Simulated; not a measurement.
# Pt2La, a composed functional: a self-consistent calculation at fixed positions

Program: an electronic-structure code (development build), plane waves with its own PAW datasets. The cell is a known structure type with other elements put in, then strained and with its atoms displaced. It was generated, and needn't be a real material.

## Input

Lengths are in Å, energies in eV and positions fractional. Keys for the starting density, mixing and convergence are left out.

```yaml
crystal:
  lattice:
    - [-0.004015, 4.107052, -0.008153]
    - [4.142778, -0.004015, 0.004023]
    - [2.064694, 2.061017, -4.84651]
  atoms:
    - { symbol: Pt, position: [0.75769, 0.268579, 0.481328] }
    - { symbol: Pt, position: [0.219723, 0.736298, 0.521018] }
    - { symbol: La, position: [0.010365, 0.017464, 0.98636] }
kpoints:
  mp_grid: { grid: [3, 3, 3], shift: [0, 0, 0] }
magnetization:
  spin_polarized: false
scf:
  occupations: { method: gaussian, width: 0.0427 }
hamiltonian:
  pseudopotentials: { kind: paw }
  xc:
    exchange: pbe
    correlation: pbe
    exx: [{ coeff: 0.256, omega: 0.572 }, { coeff: 0.087 }]
basis:
  ecutwfc: 420
```

## Result

The hybrid ran on the mesh above. Its free energy and density were then corrected to a 5×5×4 mesh, by adding the change that a PBE run showed between the two meshes.

- Free energy: -31304.8470 eV per cell, -10434.9490 eV per atom (its zero depends on the PAW datasets)
- Valence electrons: 47
- k-points at the start of the run: 14
- Spin: not polarised

Electrons near each atom are the smooth valence density's integral over a sphere (radii in Å: Pt 1.40, La 1.40). The spheres may overlap, only waves up to 11 Å⁻¹ are summed, and the values aren't ionic charges.

| Atom | Electrons |
|---|---|
| Pt 1 | 16.85 |
| Pt 2 | 16.86 |
| La 3 | 8.10 |

Long-wave Fourier components of the smooth valence density, as its integral over the cell times exp(-iG·r), in electrons:

| h k l | d, Å | Re | Im |
|---|---|---|---|
| 0 0 1 | 4.844 | -22.4 | 0.84 |
| 0 1 0 | 3.812 | 2.83 | -0.57 |
| 0 1 1 | 3.807 | 4.89 | -0.11 |
| 1 0 1 | 3.787 | 5.69 | 0.13 |
| 1 0 0 | 3.776 | 8.60 | -0.13 |
| 1 -1 0 | 2.920 | -17.2 | -1.65 |
| 1 1 1 | 2.914 | -17.1 | -1.37 |
| 0 1 -1 | 2.550 | 6.90 | -0.58 |
| 0 1 2 | 2.545 | 5.53 | 0.10 |
| 1 0 2 | 2.544 | 0.47 | 0.17 |
| 1 0 -1 | 2.534 | -1.57 | -0.77 |
| 1 -1 1 | 2.505 | 20.5 | 1.74 |
| 1 1 2 | 2.498 | 20.5 | 0.69 |
| 1 -1 -1 | 2.496 | 20.3 | 1.55 |

This state isn't known to be the ground state.
